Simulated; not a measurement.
# Tm2As4Cu2, PBEsol: a self-consistent calculation at fixed positions

Program: an electronic-structure code (development build), plane waves with its own PAW datasets. The cell is strained, with displaced atoms. It was generated, and needn't be a real material.

## Input

Lengths are in Å, energies in eV and positions fractional. Keys for the starting density, mixing and convergence are left out.

```yaml
crystal:
  lattice:
    - [3.907676, 0.041164, 0.023867]
    - [0.041164, 3.872713, -0.032953]
    - [0.060553, -0.083604, 9.605698]
  atoms:
    - { symbol: Tm, position: [0.232928, 0.267166, 0.235548] }
    - { symbol: Tm, position: [0.74891, 0.753352, 0.758935] }
    - { symbol: As, position: [0.744783, 0.238307, 0.998491] }
    - { symbol: As, position: [0.247528, 0.759938, 0.999818] }
    - { symbol: As, position: [0.752697, 0.769394, 0.336592] }
    - { symbol: As, position: [0.224776, 0.22632, 0.663032] }
    - { symbol: Cu, position: [0.766613, 0.25955, 0.498193] }
    - { symbol: Cu, position: [0.274669, 0.772373, 0.496595] }
kpoints:
  mp_grid: { grid: [5, 5, 2], shift: [0.0, 0.0, 0.0] }
magnetization:
  spin_polarized: false
scf:
  occupations: { method: fermi_dirac }
  lower_state_search: "off"
hamiltonian:
  pseudopotentials: { kind: paw }
  xc: pbesol
basis:
  ecutwfc: 420
```

## Result

- Free energy: -58026.2537 eV per cell, -7253.2817 eV per atom (its zero depends on the PAW datasets)
- Energy extrapolated to zero smearing: -58025.8996 eV per cell
- Valence electrons: 144
- k-points at the start of the run: 26
- Spin: not polarised

Electrons near each atom are the smooth valence density's integral over a sphere (radii in Å: Tm 1.40, As 1.40, Cu 1.40). The spheres may overlap, only waves up to 11 Å⁻¹ are summed, and the values aren't ionic charges.

| Atom | Electrons |
|---|---|
| Tm 1 | 20.96 |
| Tm 2 | 20.97 |
| As 3 | 14.05 |
| As 4 | 14.06 |
| As 5 | 14.27 |
| As 6 | 14.27 |
| Cu 7 | 18.74 |
| Cu 8 | 18.76 |

Long-wave Fourier components of the smooth valence density, as its integral over the cell times exp(-iG·r), in electrons:

| h k l | d, Å | Re | Im |
|---|---|---|---|
| 0 0 1 | 9.604 | -19.9 | -0.41 |
| 0 0 2 | 4.802 | 9.06 | 0.02 |
| 1 0 0 | 3.907 | 2.85 | 0.35 |
| 0 1 0 | 3.872 | 4.45 | 0.02 |
| 1 0 1 | 3.635 | -16.0 | -1.35 |
| 0 1 -1 | 3.613 | 13.7 | -2.92 |
| 1 0 -1 | 3.603 | 15.4 | -0.16 |
| 0 1 1 | 3.569 | -16.6 | 2.00 |
| 0 0 3 | 3.201 | 4.66 | -1.44 |
| 1 0 2 | 3.050 | -25.8 | -1.91 |
| 0 1 -2 | 3.040 | 25.2 | -0.62 |
| 1 0 -2 | 3.012 | 19.0 | 1.39 |
| 0 1 2 | 2.989 | -19.7 | -0.24 |
| 1 1 0 | 2.780 | -2.31 | -7.19 |

This state isn't known to be the ground state.
